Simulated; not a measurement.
# Tb2As4Cu2, PBE: a self-consistent calculation at fixed positions

Program: an electronic-structure code (development build), plane waves with its own PAW datasets. The cell is a known structure type with other elements put in, then strained and with its atoms displaced. It was generated, and needn't be a real material.

## Input

Lengths are in Å, energies in eV and positions fractional. Keys for the starting density, mixing and convergence are left out.

```yaml
crystal:
  lattice:
    - [3.850901, -0.002203, -0.003492]
    - [-0.002203, 3.84371, -0.002564]
    - [-0.00886, -0.006504, 9.751608]
  atoms:
    - { symbol: Tb, position: [0.272362, 0.262786, 0.231293] }
    - { symbol: Tb, position: [0.766236, 0.756661, 0.769813] }
    - { symbol: As, position: [0.739624, 0.269719, 0.005713] }
    - { symbol: As, position: [0.266607, 0.750511, 0.989452] }
    - { symbol: As, position: [0.737147, 0.747762, 0.341273] }
    - { symbol: As, position: [0.251844, 0.2529, 0.660122] }
    - { symbol: Cu, position: [0.737065, 0.261724, 0.497044] }
    - { symbol: Cu, position: [0.268184, 0.747133, 0.498979] }
kpoints:
  mp_grid: { grid: [5, 5, 2], shift: [0.0, 0.5, 0.0] }
magnetization:
  spin_polarized: false
scf:
  occupations: { method: fermi_dirac }
  lower_state_search: "off"
hamiltonian:
  pseudopotentials: { kind: paw }
  xc: pbe
basis:
  ecutwfc: 420
```

## Result

- Free energy: -52558.3719 eV per cell, -6569.7965 eV per atom (its zero depends on the PAW datasets)
- Energy extrapolated to zero smearing: -52557.6014 eV per cell
- Valence electrons: 136
- k-points at the start of the run: 26
- Spin: not polarised

Electrons near each atom are the smooth valence density's integral over a sphere (radii in Å: Tb 1.40, As 1.40, Cu 1.40). The spheres may overlap, only waves up to 11 Å⁻¹ are summed, and the values aren't ionic charges.

| Atom | Electrons |
|---|---|
| Tb 1 | 16.98 |
| Tb 2 | 16.98 |
| As 3 | 14.12 |
| As 4 | 14.12 |
| As 5 | 14.34 |
| As 6 | 14.31 |
| Cu 7 | 18.79 |
| Cu 8 | 18.79 |

Long-wave Fourier components of the smooth valence density, as its integral over the cell times exp(-iG·r), in electrons:

| h k l | d, Å | Re | Im |
|---|---|---|---|
| 0 0 1 | 9.752 | -19.4 | 0.03 |
| 0 0 2 | 4.876 | 18.7 | 1.92 |
| 1 0 0 | 3.851 | -6.70 | 0.12 |
| 0 1 0 | 3.844 | -3.77 | 0.17 |
| 1 0 -1 | 3.584 | 7.42 | -3.78 |
| 1 0 1 | 3.579 | -4.05 | 3.87 |
| 0 1 -1 | 3.578 | 8.74 | -1.59 |
| 0 1 1 | 3.574 | -8.27 | 1.68 |
| 0 0 3 | 3.251 | 2.84 | -0.38 |
| 1 0 -2 | 3.025 | 18.5 | 0.42 |
| 0 1 -2 | 3.021 | 23.7 | -0.19 |
| 1 0 2 | 3.019 | -25.9 | 0.17 |
| 0 1 2 | 3.017 | -27.6 | 0.65 |
| 1 -1 0 | 2.722 | -5.91 | -1.74 |

This state isn't known to be the ground state.
